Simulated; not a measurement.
# ZrB12, a composed functional: a self-consistent calculation at fixed positions

Program: an electronic-structure code (development build), plane waves with its own PAW datasets. The cell is a known structure type with other elements put in, at an estimated volume, with no exact symmetry. It was generated, and needn't be a real material.

## Input

Lengths are in Å, energies in eV and positions fractional. Keys for the starting density, mixing and convergence are left out.

```yaml
crystal:
  lattice:
    - [0.13154672, 3.91724686, 3.91582389]
    - [3.84539593, 0.16580359, 3.88156702]
    - [3.81894307, 3.85653814, 0.19225543]
  atoms:
    - { symbol: Zr, position: [0.013862, 0.004808, 0.999463] }
    - { symbol: B, position: [0.841317, 0.461883, 0.476869] }
    - { symbol: B, position: [0.890623, 0.510954, 0.127777] }
    - { symbol: B, position: [0.458594, 0.831354, 0.161563] }
    - { symbol: B, position: [0.500504, 0.85314, 0.503224] }
    - { symbol: B, position: [0.151543, 0.457937, 0.513684] }
    - { symbol: B, position: [0.451346, 0.180963, 0.526304] }
    - { symbol: B, position: [0.520291, 0.134814, 0.863659] }
    - { symbol: B, position: [0.172697, 0.480675, 0.840323] }
    - { symbol: B, position: [0.167241, 0.867527, 0.518062] }
    - { symbol: B, position: [0.473885, 0.494309, 0.862946] }
    - { symbol: B, position: [0.489166, 0.46463, 0.185442] }
    - { symbol: B, position: [0.815038, 0.180252, 0.470433] }
kpoints:
  mp_grid: { grid: [4, 4, 4], shift: [0.0, 0.5, 0.5] }
magnetization:
  spin_polarized: false
scf:
  occupations: { method: fermi_dirac, width: 0.0855 }
  lower_state_search: "off"
hamiltonian:
  pseudopotentials: { kind: paw }
  xc: { exchange: { rpw86: 0.55, slater: 0.45 }, correlation: pbe }
basis:
  ecutwfc: 420
```

## Result

- Free energy: -5969.6979 eV per cell, -459.2075 eV per atom (its zero depends on the PAW datasets)
- Energy extrapolated to zero smearing: -5969.6700 eV per cell
- Valence electrons: 48
- k-points at the start of the run: 32
- Spin: not polarised

Electrons near each atom are the smooth valence density's integral over a sphere (radii in Å: Zr 1.40, B 1.15). The spheres may overlap, only waves up to 11 Å⁻¹ are summed, and the values aren't ionic charges.

| Atom | Electrons |
|---|---|
| Zr 1 | 9.96 |
| B 2 | 3.37 |
| B 3 | 3.45 |
| B 4 | 3.28 |
| B 5 | 3.12 |
| B 6 | 3.36 |
| B 7 | 3.70 |
| B 8 | 3.32 |
| B 9 | 3.54 |
| B 10 | 3.15 |
| B 11 | 3.22 |
| B 12 | 3.37 |
| B 13 | 3.39 |

Long-wave Fourier components of the smooth valence density, as its integral over the cell times exp(-iG·r), in electrons:

| h k l | d, Å | Re | Im |
|---|---|---|---|
| 1 1 1 | 4.565 | 2.70 | -0.15 |
| 1 0 0 | 4.359 | 2.73 | -2.51 |
| 0 1 0 | 4.309 | 2.73 | -2.25 |
| 0 0 1 | 4.268 | 3.04 | -0.10 |
| 1 0 1 | 3.798 | 7.27 | -0.86 |
| 1 1 0 | 3.795 | 5.95 | -0.83 |
| 0 1 1 | 3.763 | 6.12 | 1.38 |
| 2 1 1 | 2.767 | 1.10 | -0.97 |
| 1 2 1 | 2.728 | 1.39 | -1.61 |
| 1 1 2 | 2.708 | 1.21 | -0.70 |
| 1 -1 0 | 2.639 | 1.21 | -0.12 |
| 1 0 -1 | 2.620 | 1.70 | -0.35 |
| 0 1 -1 | 2.609 | 1.70 | 0.33 |
| 2 2 1 | 2.357 | 6.32 | -0.13 |

This state isn't known to be the ground state.
